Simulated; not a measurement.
# KAlS2O8, a composed functional: a self-consistent calculation at fixed positions

Program: an electronic-structure code (development build), plane waves with its own PAW datasets. The cell is a slab in vacuum. It was generated, and needn't be a real material.

## Input

Lengths are in Å, energies in eV and positions fractional. Keys for the starting density, mixing and convergence are left out.

```yaml
crystal:
  lattice:
    - [9.256993, 0.0, 0.0]
    - [1.226506, -4.550478, 0.0]
    - [0.0, 0.0, 19.40072998]
  atoms:
    - { symbol: K, position: [0.966549, 0.924967, 0.44042399] }
    - { symbol: Al, position: [0.361739, 0.740294, 0.53366921] }
    - { symbol: S, position: [0.073857, 0.38701, 0.54218992] }
    - { symbol: S, position: [0.648525, 0.088894, 0.52401121] }
    - { symbol: O, position: [0.910106, 0.460062, 0.50393036] }
    - { symbol: O, position: [0.810923, 0.014433, 0.5592568] }
    - { symbol: O, position: [0.148657, 0.032476, 0.55660367] }
    - { symbol: O, position: [0.285344, 0.912244, 0.43812784] }
    - { symbol: O, position: [0.213238, 0.476495, 0.50216854] }
    - { symbol: O, position: [0.643726, 0.233906, 0.44335161] }
    - { symbol: O, position: [0.508891, 0.331532, 0.56187216] }
    - { symbol: O, position: [0.573237, 0.810356, 0.50497974] }
kpoints:
  mp_grid: { grid: [2, 4, 1], shift: [0.5, 0.5, 0.0] }
magnetization:
  spin_polarized: false
scf:
  occupations: { method: fermi_dirac, width: 0.1297 }
  lower_state_search: "off"
hamiltonian:
  pseudopotentials: { kind: paw }
  xc: { exchange: r2scan, correlation: pbe }
efield:
  axis: 3
  dipole_correction: true
basis:
  ecutwfc: 500
```

## Result

- Free energy: -8431.5371 eV per cell, -702.6281 eV per atom (its zero depends on the PAW datasets)
- Energy extrapolated to zero smearing: -8431.3214 eV per cell
- Valence electrons: 72
- k-points at the start of the run: 4
- Spin: not polarised

Electrons near each atom are the smooth valence density's integral over a sphere (radii in Å: K 1.40, Al 1.40, S 1.32, O 0.95). The spheres may overlap, only waves up to 11 Å⁻¹ are summed, and the values aren't ionic charges.

| Atom | Electrons |
|---|---|
| K 1 | 7.85 |
| Al 2 | 1.78 |
| S 3 | 6.72 |
| S 4 | 7.19 |
| O 5 | 5.65 |
| O 6 | 5.68 |
| O 7 | 5.71 |
| O 8 | 5.34 |
| O 9 | 5.70 |
| O 10 | 5.57 |
| O 11 | 5.74 |
| O 12 | 5.66 |

Long-wave Fourier components of the smooth valence density, as its integral over the cell times exp(-iG·r), in electrons:

| h k l | d, Å | Re | Im |
|---|---|---|---|
| 0 0 1 | 19.401 | -68.1 | 2.32 |
| 0 0 2 | 9.700 | 57.3 | -4.31 |
| 1 0 0 | 8.938 | 3.94 | 1.92 |
| 1 0 1 | 8.118 | -4.01 | -2.55 |
| 1 0 -1 | 8.118 | -3.35 | -1.24 |
| 1 0 2 | 6.573 | 3.52 | 2.92 |
| 1 0 -2 | 6.573 | 2.38 | 0.69 |
| 0 0 3 | 6.467 | -41.8 | 5.73 |
| 1 0 3 | 5.239 | -2.61 | -2.88 |
| 1 0 -3 | 5.239 | -1.27 | -0.38 |
| 0 0 4 | 4.850 | 24.9 | -6.49 |
| 1 1 0 | 4.564 | 5.55 | 6.99 |
| 0 1 0 | 4.551 | 10.6 | -6.36 |
| 2 0 0 | 4.469 | 1.57 | -9.55 |

This state isn't known to be the ground state.
